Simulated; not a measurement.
# Co2Sb2S2, HSE06: a self-consistent calculation at fixed positions

Program: an electronic-structure code (development build), plane waves with its own PAW datasets. The cell is strained, with displaced atoms. It was generated, and needn't be a real material.

## Input

Lengths are in Å, energies in eV and positions fractional. Keys for the starting density, mixing and convergence are left out.

```yaml
crystal:
  lattice:
    - [4.75038, -0.025186, 0.007723]
    - [-0.030246, 5.70441, 0.002626]
    - [0.005718, 0.001619, 3.485346]
  atoms:
    - { symbol: Co, position: [0.263214, 0.009737, 0.976447], spin: 3.0 }
    - { symbol: Co, position: [0.727593, 0.50929, 0.431441], spin: 3.0 }
    - { symbol: Sb, position: [0.04068, 0.369328, 0.983544], spin: 0.0 }
    - { symbol: Sb, position: [0.969174, 0.864968, 0.577994], spin: 0.0 }
    - { symbol: S, position: [0.424579, 0.618443, 0.015341], spin: 0.0 }
    - { symbol: S, position: [0.528727, 0.126885, 0.515412], spin: 0.0 }
kpoints:
  mp_grid: { grid: [2, 2, 3], shift: [0, 0, 0] }
magnetization:
  spin_polarized: true
scf:
  occupations: { method: fermi_dirac }
hamiltonian:
  pseudopotentials: { kind: paw }
  xc: hse06
basis:
  ecutwfc: 420
```

## Result

The hybrid ran on the mesh above. Its free energy and density were then corrected to a 4×3×5 mesh, by adding the change that a PBE run showed between the two meshes.

- Free energy: -25030.6930 eV per cell, -4171.7822 eV per atom (its zero depends on the PAW datasets)
- Valence electrons: 76
- k-points at the start of the run: 8
- Spin: collinear, with every site's spin moment under 0.01 μB

Electrons near each atom are the smooth valence density's integral over a sphere (radii in Å: Co 1.39, Sb 1.40, S 1.32). The spheres may overlap, only waves up to 11 Å⁻¹ are summed, and the values aren't ionic charges.

| Atom | Electrons |
|---|---|
| Co 1 | 17.74 |
| Co 2 | 17.38 |
| Sb 3 | 13.52 |
| Sb 4 | 13.46 |
| S 5 | 5.66 |
| S 6 | 5.55 |

Long-wave Fourier components of the smooth valence density, as its integral over the cell times exp(-iG·r), in electrons:

| h k l | d, Å | Re | Im |
|---|---|---|---|
| 0 1 0 | 5.704 | -0.41 | -0.01 |
| 1 0 0 | 4.750 | 11.6 | -1.99 |
| 1 -1 0 | 3.669 | 4.10 | -23.5 |
| 1 1 0 | 3.631 | -2.96 | -22.3 |
| 0 0 1 | 3.485 | 2.23 | 1.97 |
| 0 1 1 | 2.975 | 7.55 | -0.53 |
| 0 1 -1 | 2.973 | 10.8 | -19.7 |
| 0 2 0 | 2.852 | 23.1 | 9.12 |
| 1 0 1 | 2.814 | 7.90 | -23.0 |
| 1 0 -1 | 2.806 | -4.67 | -33.3 |
| 1 -1 1 | 2.530 | -10.2 | 13.6 |
| 1 -1 -1 | 2.525 | -7.73 | 11.0 |
| 1 1 1 | 2.518 | -15.2 | -12.3 |
| 1 1 -1 | 2.511 | -3.43 | -12.8 |

This state isn't known to be the ground state. A hybrid can settle in a wrong state on a partly filled d or f shell, so these values are doubtful.
